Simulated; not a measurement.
# Si2HoC2, a composed functional +U: a self-consistent calculation at fixed positions

Program: an electronic-structure code (development build), plane waves with its own PAW datasets. The cell is a known structure type with other elements put in, then strained and with its atoms displaced. It was generated, and needn't be a real material.

## Input

Lengths are in Å, energies in eV and positions fractional. Keys for the starting density, mixing and convergence are left out.

```yaml
crystal:
  lattice:
    - [-0.065717, 3.696261, 0.072141]
    - [3.802184, -0.065717, -0.025834]
    - [1.903422, 1.717009, -4.96925]
  atoms:
    - { symbol: Si, position: [0.367925, 0.407904, 0.224486] }
    - { symbol: Si, position: [0.620803, 0.623978, 0.776824] }
    - { symbol: Ho, position: [0.000916, 0.970642, 0.007087] }
    - { symbol: C, position: [0.764034, 0.250951, 0.504973] }
    - { symbol: C, position: [0.255597, 0.753773, 0.497243] }
kpoints:
  mp_grid: { grid: [5, 5, 4], shift: [0.5, 0.0, 0.5] }
magnetization:
  spin_polarized: false
scf:
  occupations: { method: fermi_dirac }
hamiltonian:
  pseudopotentials: { kind: paw }
  xc: { exchange: r2scan, correlation: pbesol }
  hubbard:
    projectors: all-electron-ortho-atomic
    sites: [{ species: Ho, l: f, u_eff: 2.32 }]
basis:
  ecutwfc: 500
```

## Result

- Free energy: -13119.5267 eV per cell, -2623.9053 eV per atom (its zero depends on the PAW datasets)
- Energy extrapolated to zero smearing: -13119.4598 eV per cell
- Valence electrons: 37
- k-points at the start of the run: 50
- Spin: not polarised

Electrons near each atom are the smooth valence density's integral over a sphere (radii in Å: Si 1.40, Ho 1.40, C 1.06). The spheres may overlap, only waves up to 11 Å⁻¹ are summed, and the values aren't ionic charges.

| Atom | Electrons |
|---|---|
| Si 1 | 3.64 |
| Si 2 | 3.60 |
| Ho 3 | 19.06 |
| C 4 | 3.39 |
| C 5 | 3.38 |

Eigenvalues of the Hubbard occupation matrices (for one spin):

- Ho 3 4f: 0.05 0.20 0.99 0.99 1.00 1.00 1.00

Long-wave Fourier components of the smooth valence density, as its integral over the cell times exp(-iG·r), in electrons:

| h k l | d, Å | Re | Im |
|---|---|---|---|
| 0 0 1 | 4.989 | 11.8 | -0.74 |
| 0 1 1 | 3.567 | 12.5 | 2.38 |
| 0 1 0 | 3.536 | 12.2 | 3.02 |
| 1 0 0 | 3.508 | 12.8 | -0.17 |
| 1 0 1 | 3.420 | 11.9 | -0.80 |
| 1 -1 0 | 2.695 | 9.60 | -1.96 |
| 1 1 1 | 2.603 | 9.29 | 1.85 |
| 1 0 -1 | 2.521 | 12.4 | 0.47 |
| 0 1 2 | 2.519 | 12.1 | 1.10 |
| 0 0 2 | 2.495 | 14.6 | -1.11 |
| 0 1 -1 | 2.487 | 11.6 | 2.64 |
| 1 0 2 | 2.425 | 11.8 | -1.10 |
| 1 -1 -1 | 2.409 | 14.7 | -1.76 |
| 1 -1 1 | 2.335 | 14.2 | -2.68 |

This state isn't known to be the ground state.
